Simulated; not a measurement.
# Na2Au2O4, a composed functional: a self-consistent calculation at fixed positions

Program: an electronic-structure code (development build), plane waves with its own PAW datasets. The cell is disordered. It was generated, and needn't be a real material.

## Input

Lengths are in Å, energies in eV and positions fractional. Keys for the starting density, mixing and convergence are left out.

```yaml
crystal:
  lattice:
    - [4.722714, -1.07459, -0.32547]
    - [-0.470761, 5.105432, 0.092242]
    - [-0.527729, 0.120315, 5.842363]
  atoms:
    - { symbol: Na, position: [0.721606, 0.605547, 0.737534] }
    - { symbol: Na, position: [0.110333, 0.886258, 0.210774] }
    - { symbol: Au, position: [0.737792, 0.159289, 0.421231] }
    - { symbol: Au, position: [0.224312, 0.105776, 0.732933] }
    - { symbol: O, position: [0.614513, 0.560147, 0.293705] }
    - { symbol: O, position: [0.21966, 0.464135, 0.047752] }
    - { symbol: O, position: [0.218824, 0.671458, 0.605546] }
    - { symbol: O, position: [0.828391, 0.216694, 0.013508] }
kpoints:
  mp_grid: { grid: [4, 4, 3], shift: [0.5, 0.5, 0.0] }
magnetization:
  spin_polarized: false
scf:
  occupations: { method: fermi_dirac, width: 0.0522 }
  lower_state_search: "off"
hamiltonian:
  pseudopotentials: { kind: paw }
  xc: { exchange: { rpw86: 0.62, b88: 0.38 }, correlation: lyp }
basis:
  ecutwfc: 420
```

## Result

- Free energy: -31665.9593 eV per cell, -3958.2449 eV per atom (its zero depends on the PAW datasets)
- Energy extrapolated to zero smearing: -31665.9279 eV per cell
- Valence electrons: 80
- k-points at the start of the run: 24
- Spin: not polarised

Electrons near each atom are the smooth valence density's integral over a sphere (radii in Å: Na 1.40, Au 1.40, O 0.95). The spheres may overlap, only waves up to 11 Å⁻¹ are summed, and the values aren't ionic charges.

| Atom | Electrons |
|---|---|
| Na 1 | 8.27 |
| Na 2 | 8.25 |
| Au 3 | 17.53 |
| Au 4 | 17.54 |
| O 5 | 5.28 |
| O 6 | 5.20 |
| O 7 | 5.31 |
| O 8 | 5.28 |

Long-wave Fourier components of the smooth valence density, as its integral over the cell times exp(-iG·r), in electrons:

| h k l | d, Å | Re | Im |
|---|---|---|---|
| 0 0 1 | 5.793 | -10.1 | 4.72 |
| 0 1 0 | 4.874 | 8.64 | -12.4 |
| 1 0 0 | 4.560 | 6.29 | 0.57 |
| 1 -1 0 | 4.000 | 0.80 | -6.94 |
| 1 0 -1 | 3.881 | -8.20 | -9.49 |
| 0 1 -1 | 3.735 | -7.73 | 1.46 |
| 0 1 1 | 3.724 | -4.84 | 2.62 |
| 1 -1 -1 | 3.514 | -1.06 | -11.3 |
| 1 0 1 | 3.345 | 17.5 | -9.20 |
| 1 -1 1 | 3.107 | 15.4 | 12.2 |
| 1 1 0 | 2.913 | 14.9 | -7.12 |
| 0 0 2 | 2.897 | -11.9 | -2.11 |
| 1 1 -1 | 2.712 | -19.7 | 15.0 |
| 1 0 -2 | 2.633 | 18.2 | 16.3 |

This state isn't known to be the ground state.
